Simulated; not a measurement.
# Pt3Sb4, a composed functional: a self-consistent calculation at fixed positions

Program: an electronic-structure code (development build), plane waves with its own PAW datasets. The cell is a crystal's, with a point defect. It was generated, and needn't be a real material.

## Input

Lengths are in Å, energies in eV and positions fractional. Keys for the starting density, mixing and convergence are left out.

```yaml
crystal:
  lattice:
    - [6.26583, 3.579675, 0.012816]
    - [-2.094538, 3.589943, 0.009521]
    - [0.002187, 0.015859, 5.515928]
  atoms:
    - { symbol: Pt, position: [0.495572, 0.499729, 0.007266] }
    - { symbol: Pt, position: [0.998236, 0.018187, 0.496458] }
    - { symbol: Pt, position: [0.499658, 0.476963, 0.49414] }
    - { symbol: Sb, position: [0.173065, 0.504727, 0.230965] }
    - { symbol: Sb, position: [0.66616, 0.011689, 0.260018] }
    - { symbol: Sb, position: [0.327651, 0.020547, 0.744035] }
    - { symbol: Sb, position: [0.833712, 0.493531, 0.74561] }
kpoints:
  mp_grid: { grid: [3, 4, 3], shift: [0.0, 0.5, 0.5] }
magnetization:
  spin_polarized: false
scf:
  occupations: { method: fermi_dirac }
  lower_state_search: "off"
hamiltonian:
  pseudopotentials: { kind: paw }
  xc: { exchange: b88, correlation: lyp }
basis:
  ecutwfc: 420
```

## Result

- Free energy: -63654.2218 eV per cell, -9093.4603 eV per atom (its zero depends on the PAW datasets)
- Energy extrapolated to zero smearing: -63654.1723 eV per cell
- Valence electrons: 114
- k-points at the start of the run: 18
- Spin: not polarised

Electrons near each atom are the smooth valence density's integral over a sphere (radii in Å: Pt 1.40, Sb 1.40). The spheres may overlap, only waves up to 11 Å⁻¹ are summed, and the values aren't ionic charges.

| Atom | Electrons |
|---|---|
| Pt 1 | 17.15 |
| Pt 2 | 17.03 |
| Pt 3 | 17.20 |
| Sb 4 | 13.11 |
| Sb 5 | 13.16 |
| Sb 6 | 13.13 |
| Sb 7 | 13.08 |

Long-wave Fourier components of the smooth valence density, as its integral over the cell times exp(-iG·r), in electrons:

| h k l | d, Å | Re | Im |
|---|---|---|---|
| 1 0 0 | 7.216 | -16.4 | -0.84 |
| 0 0 1 | 5.516 | -15.5 | -1.51 |
| 1 0 1 | 4.390 | -13.0 | -0.54 |
| 1 0 -1 | 4.375 | -13.0 | -3.90 |
| 0 1 0 | 4.156 | -13.7 | -5.92 |
| 1 -1 0 | 3.616 | 17.9 | -0.74 |
| 2 0 0 | 3.608 | 16.3 | 1.09 |
| 1 1 0 | 3.587 | 18.0 | 1.91 |
| 0 1 1 | 3.327 | -12.7 | 3.82 |
| 0 1 -1 | 3.312 | -14.8 | 2.57 |
| 1 -1 -1 | 3.027 | -41.6 | 1.15 |
| 2 0 1 | 3.024 | -41.0 | -1.68 |
| 1 -1 1 | 3.021 | 20.1 | 1.78 |
| 1 1 1 | 3.015 | 20.4 | -1.88 |

This state isn't known to be the ground state.
